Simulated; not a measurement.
# Se6Cl2Ag2Ge4, PBEsol: a self-consistent calculation at fixed positions

Program: an electronic-structure code (development build), plane waves with its own PAW datasets. The cell is a known structure type with other elements put in, then strained and with its atoms displaced. It was generated, and needn't be a real material.

## Input

Lengths are in Å, energies in eV and positions fractional. Keys for the starting density, mixing and convergence are left out.

```yaml
crystal:
  lattice:
    - [7.379895, 0.010279, 0.010659]
    - [0.005294, 3.790882, 0.015557]
    - [-2.508391, 0.037385, 9.93309]
  atoms:
    - { symbol: Se, position: [0.04139, 0.265114, 0.143261] }
    - { symbol: Se, position: [0.96514, 0.761171, 0.853056] }
    - { symbol: Se, position: [0.205587, 0.261819, 0.661936] }
    - { symbol: Se, position: [0.805298, 0.749882, 0.338483] }
    - { symbol: Cl, position: [0.606675, 0.274106, 0.902681] }
    - { symbol: Cl, position: [0.397809, 0.738252, 0.103301] }
    - { symbol: Ag, position: [0.049386, 0.233944, 0.413496] }
    - { symbol: Ag, position: [0.955436, 0.74222, 0.584183] }
    - { symbol: Se, position: [0.689688, 0.231487, 0.580001] }
    - { symbol: Se, position: [0.308546, 0.722138, 0.41713] }
    - { symbol: Ge, position: [0.528983, 0.250482, 0.344012] }
    - { symbol: Ge, position: [0.476977, 0.759341, 0.66136] }
    - { symbol: Ge, position: [0.192686, 0.240028, 0.930773] }
    - { symbol: Ge, position: [0.80381, 0.717947, 0.074207] }
kpoints:
  mp_grid: { grid: [3, 5, 2], shift: [0.5, 0.0, 0.5] }
magnetization:
  spin_polarized: false
scf:
  occupations: { method: fermi_dirac }
  lower_state_search: "off"
hamiltonian:
  pseudopotentials: { kind: paw }
  xc: pbesol
basis:
  ecutwfc: 420
```

## Result

- Free energy: -66727.0426 eV per cell, -4766.2173 eV per atom (its zero depends on the PAW datasets)
- Energy extrapolated to zero smearing: -66726.9124 eV per cell
- Valence electrons: 204
- k-points at the start of the run: 15
- Spin: not polarised

Electrons near each atom are the smooth valence density's integral over a sphere (radii in Å: Se 1.40, Cl 1.28, Ag 1.40, Ge 1.40). The spheres may overlap, only waves up to 11 Å⁻¹ are summed, and the values aren't ionic charges.

| Atom | Electrons |
|---|---|
| Se 1 | 15.00 |
| Se 2 | 15.00 |
| Se 3 | 15.07 |
| Se 4 | 15.10 |
| Cl 5 | 6.15 |
| Cl 6 | 6.14 |
| Ag 7 | 18.27 |
| Ag 8 | 18.25 |
| Se 9 | 15.07 |
| Se 10 | 15.05 |
| Ge 11 | 12.73 |
| Ge 12 | 12.70 |
| Ge 13 | 12.71 |
| Ge 14 | 12.69 |

Long-wave Fourier components of the smooth valence density, as its integral over the cell times exp(-iG·r), in electrons:

| h k l | d, Å | Re | Im |
|---|---|---|---|
| 0 0 1 | 9.937 | -35.1 | -0.56 |
| 1 0 0 | 7.158 | 34.0 | -0.76 |
| 1 0 -1 | 6.623 | -1.99 | 0.53 |
| 1 0 1 | 5.235 | 15.7 | -0.82 |
| 0 0 2 | 4.968 | 18.9 | 0.09 |
| 1 0 -2 | 4.645 | 3.04 | -0.68 |
| 0 1 0 | 3.791 | -3.08 | -0.16 |
| 1 0 2 | 3.683 | 17.7 | 0.88 |
| 2 0 -1 | 3.663 | -13.3 | -1.18 |
| 2 0 0 | 3.579 | 13.7 | -1.60 |
| 0 1 1 | 3.551 | -6.80 | 2.72 |
| 0 1 -1 | 3.532 | 2.60 | -3.26 |
| 1 1 0 | 3.357 | -24.5 | 1.86 |
| 1 -1 0 | 3.344 | 24.7 | 0.24 |

This state isn't known to be the ground state.
